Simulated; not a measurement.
# Sn6Ge2, LDA: a self-consistent calculation at fixed positions

Program: an electronic-structure code (development build), plane waves with its own PAW datasets. The cell is a known structure type with other elements put in, then strained and with its atoms displaced. It was generated, and needn't be a real material.

## Input

Lengths are in Å, energies in eV and positions fractional. Keys for the starting density, mixing and convergence are left out.

```yaml
crystal:
  lattice:
    - [5.538923, -0.01317, 0.015321]
    - [-0.01317, 5.553945, -0.011433]
    - [0.015321, -0.011433, 5.547747]
  atoms:
    - { symbol: Sn, position: [0.257243, 0.007375, 0.500955] }
    - { symbol: Sn, position: [0.506661, 0.726776, 0.983646] }
    - { symbol: Sn, position: [0.736008, 4.7e-05, 0.515047] }
    - { symbol: Sn, position: [0.509174, 0.248527, 0.0118] }
    - { symbol: Sn, position: [0.007082, 0.492446, 0.743734] }
    - { symbol: Sn, position: [0.007462, 0.495852, 0.232777] }
    - { symbol: Ge, position: [0.988984, 0.976595, 0.004492] }
    - { symbol: Ge, position: [0.510258, 0.496113, 0.505441] }
kpoints:
  mp_grid: { grid: [3, 3, 3], shift: [0.0, 0.0, 0.5] }
magnetization:
  spin_polarized: false
scf:
  occupations: { method: gaussian, width: 0.2394 }
  lower_state_search: "off"
hamiltonian:
  pseudopotentials: { kind: paw }
  xc: lda
basis:
  ecutwfc: 420
```

## Result

- Free energy: -43706.1587 eV per cell, -5463.2698 eV per atom (its zero depends on the PAW datasets)
- Energy extrapolated to zero smearing: -43706.1141 eV per cell
- Valence electrons: 112
- k-points at the start of the run: 14
- Spin: not polarised

Electrons near each atom are the smooth valence density's integral over a sphere (radii in Å: Sn 1.40, Ge 1.40). The spheres may overlap, only waves up to 11 Å⁻¹ are summed, and the values aren't ionic charges.

| Atom | Electrons |
|---|---|
| Sn 1 | 12.36 |
| Sn 2 | 12.36 |
| Sn 3 | 12.36 |
| Sn 4 | 12.36 |
| Sn 5 | 12.37 |
| Sn 6 | 12.37 |
| Ge 7 | 12.81 |
| Ge 8 | 12.84 |

Long-wave Fourier components of the smooth valence density, as its integral over the cell times exp(-iG·r), in electrons:

| h k l | d, Å | Re | Im |
|---|---|---|---|
| 0 1 0 | 5.554 | -1.71 | -0.02 |
| 0 0 1 | 5.548 | 0.76 | 1.63 |
| 1 0 0 | 5.539 | -1.53 | 1.70 |
| 0 1 -1 | 3.933 | 1.59 | 2.10 |
| 1 -1 0 | 3.931 | 2.51 | -0.39 |
| 1 0 1 | 3.930 | 3.38 | 0.06 |
| 0 1 1 | 3.917 | -1.33 | 2.32 |
| 1 1 0 | 3.913 | 1.68 | 2.14 |
| 1 0 -1 | 3.909 | 5.18 | 2.07 |
| 1 -1 1 | 3.218 | -1.23 | 0.22 |
| 1 1 1 | 3.199 | 3.06 | 2.66 |
| 1 -1 -1 | 3.197 | 3.61 | -0.10 |
| 1 1 -1 | 3.196 | 0.99 | 2.65 |
| 0 2 0 | 2.777 | 33.5 | 1.22 |

This state isn't known to be the ground state.
